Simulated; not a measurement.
# K2CaC2O6, PBE: a self-consistent calculation at fixed positions

Program: an electronic-structure code (development build), plane waves with its own PAW datasets. The cell is strained, with displaced atoms. It was generated, and needn't be a real material.

## Input

Lengths are in Å, energies in eV and positions fractional. Keys for the starting density, mixing and convergence are left out.

```yaml
crystal:
  lattice:
    - [2.653541, 4.622156, 0.09408]
    - [-2.696925, 4.647204, 0.046534]
    - [0.067924, -2.998497, 5.962096]
  atoms:
    - { symbol: K, position: [0.190863, 0.219955, 0.622114] }
    - { symbol: K, position: [0.797281, 0.774822, 0.37097] }
    - { symbol: Ca, position: [0.994021, 0.995161, 0.99593] }
    - { symbol: C, position: [0.582813, 0.599622, 0.765487] }
    - { symbol: C, position: [0.424982, 0.393151, 0.234823] }
    - { symbol: O, position: [0.73613, 0.315777, 0.763118] }
    - { symbol: O, position: [0.716763, 0.733696, 0.763184] }
    - { symbol: O, position: [0.314775, 0.717368, 0.750811] }
    - { symbol: O, position: [0.273482, 0.688252, 0.237951] }
    - { symbol: O, position: [0.67795, 0.269441, 0.248953] }
    - { symbol: O, position: [0.269628, 0.272579, 0.231681] }
kpoints:
  mp_grid: { grid: [4, 4, 3], shift: [0.5, 0.0, 0.5] }
magnetization:
  spin_polarized: false
scf:
  occupations: { method: fermi_dirac }
  lower_state_search: "off"
hamiltonian:
  pseudopotentials: { kind: paw }
  xc: pbe
basis:
  ecutwfc: 420
```

## Result

- Free energy: -8805.2682 eV per cell, -800.4789 eV per atom (its zero depends on the PAW datasets)
- Energy extrapolated to zero smearing: -8805.2682 eV per cell
- Valence electrons: 72
- k-points at the start of the run: 24
- Spin: not polarised

Electrons near each atom are the smooth valence density's integral over a sphere (radii in Å: K 1.40, Ca 1.40, C 1.06, O 0.95). The spheres may overlap, only waves up to 11 Å⁻¹ are summed, and the values aren't ionic charges.

| Atom | Electrons |
|---|---|
| K 1 | 7.87 |
| K 2 | 7.87 |
| Ca 3 | 8.58 |
| C 4 | 6.29 |
| C 5 | 6.38 |
| O 6 | 5.94 |
| O 7 | 6.04 |
| O 8 | 6.08 |
| O 9 | 5.87 |
| O 10 | 6.20 |
| O 11 | 6.00 |

Long-wave Fourier components of the smooth valence density, as its integral over the cell times exp(-iG·r), in electrons:

| h k l | d, Å | Re | Im |
|---|---|---|---|
| 0 0 1 | 6.006 | 0.38 | -0.01 |
| 0 1 0 | 4.505 | -2.08 | 0.20 |
| 1 0 0 | 4.503 | -0.69 | 0.34 |
| 1 1 -1 | 4.454 | -2.88 | 0.29 |
| 1 1 0 | 4.172 | 8.18 | -0.15 |
| 0 1 -1 | 4.135 | 9.83 | 0.30 |
| 1 0 -1 | 4.056 | 8.51 | -0.36 |
| 1 0 1 | 3.274 | -1.98 | 0.70 |
| 0 1 1 | 3.236 | -1.05 | 0.01 |
| 1 1 -2 | 3.182 | -1.34 | -0.16 |
| 0 0 2 | 3.003 | -25.4 | 0.06 |
| 1 1 1 | 2.888 | 25.6 | 1.28 |
| 0 1 -2 | 2.849 | 24.7 | -0.37 |
| 1 0 -2 | 2.799 | 26.8 | -0.17 |

This state isn't known to be the ground state.
